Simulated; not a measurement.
# Br4, PBE: a self-consistent calculation at fixed positions

Program: an electronic-structure code (development build), plane waves with its own PAW datasets. The cell matches entry 1010096 of the Crystallography Open Database, at 1.011 times its volume per atom.

## Input

Lengths are in Å, energies in eV and positions fractional. Keys for the starting density, mixing and convergence are left out.

```yaml
crystal:
  lattice:
    - [0.0, 4.496937, 0.0]
    - [8.366512, -2.248469, 0.0]
    - [0.0, 0.0, -8.752967]
  atoms:
    - { symbol: Br, position: [0.135, 0.0, 0.89] }
    - { symbol: Br, position: [0.365, 0.0, 0.39] }
    - { symbol: Br, position: [0.865, 0.0, 0.11] }
    - { symbol: Br, position: [0.635, 0.0, 0.61] }
kpoints:
  mp_grid: { grid: [4, 2, 2], shift: [0.0, 0.5, 0.0] }
magnetization:
  spin_polarized: false
scf:
  occupations: { method: fermi_dirac }
  lower_state_search: "off"
hamiltonian:
  pseudopotentials: { kind: paw }
  xc: pbe
basis:
  ecutwfc: 420
```

## Result

- Free energy: -11132.5716 eV per cell, -2783.1429 eV per atom (its zero depends on the PAW datasets)
- Energy extrapolated to zero smearing: -11132.5716 eV per cell
- Valence electrons: 28
- k-points at the start of the run: 8
- Spin: not polarised

Electrons near each atom are the smooth valence density's integral over a sphere (radii in Å: Br 1.40). The spheres may overlap, only waves up to 11 Å⁻¹ are summed, and the values aren't ionic charges.

| Atom | Electrons |
|---|---|
| Br 1 | 6.02 |
| Br 2 | 6.02 |
| Br 3 | 6.02 |
| Br 4 | 6.02 |

Long-wave Fourier components of the smooth valence density, as its integral over the cell times exp(-iG·r), in electrons:

| h k l | d, Å | Re | Im |
|---|---|---|---|
| 0 1 0 | 8.367 | 24.7 | 0.00 |
| 0 0 2 | 4.377 | 3.45 | 0.00 |
| 0 2 0 | 4.183 | 17.1 | 0.00 |
| 1 0 1 | 3.890 | 8.14 | 0.00 |
| 1 0 -1 | 3.890 | 8.14 | 0.00 |
| 1 -1 1 | 3.890 | 8.14 | 0.00 |
| 1 -1 -1 | 3.890 | 8.14 | 0.00 |
| 0 1 2 | 3.878 | 3.09 | 0.00 |
| 0 1 -2 | 3.878 | 3.09 | 0.00 |
| 1 1 1 | 3.251 | 6.39 | 0.00 |
| 1 1 -1 | 3.251 | 6.39 | 0.00 |
| 1 -2 1 | 3.251 | 6.39 | 0.00 |
| 1 -2 -1 | 3.251 | 6.39 | 0.00 |
| 1 0 2 | 3.083 | 8.77 | 0.00 |

This state isn't known to be the ground state.
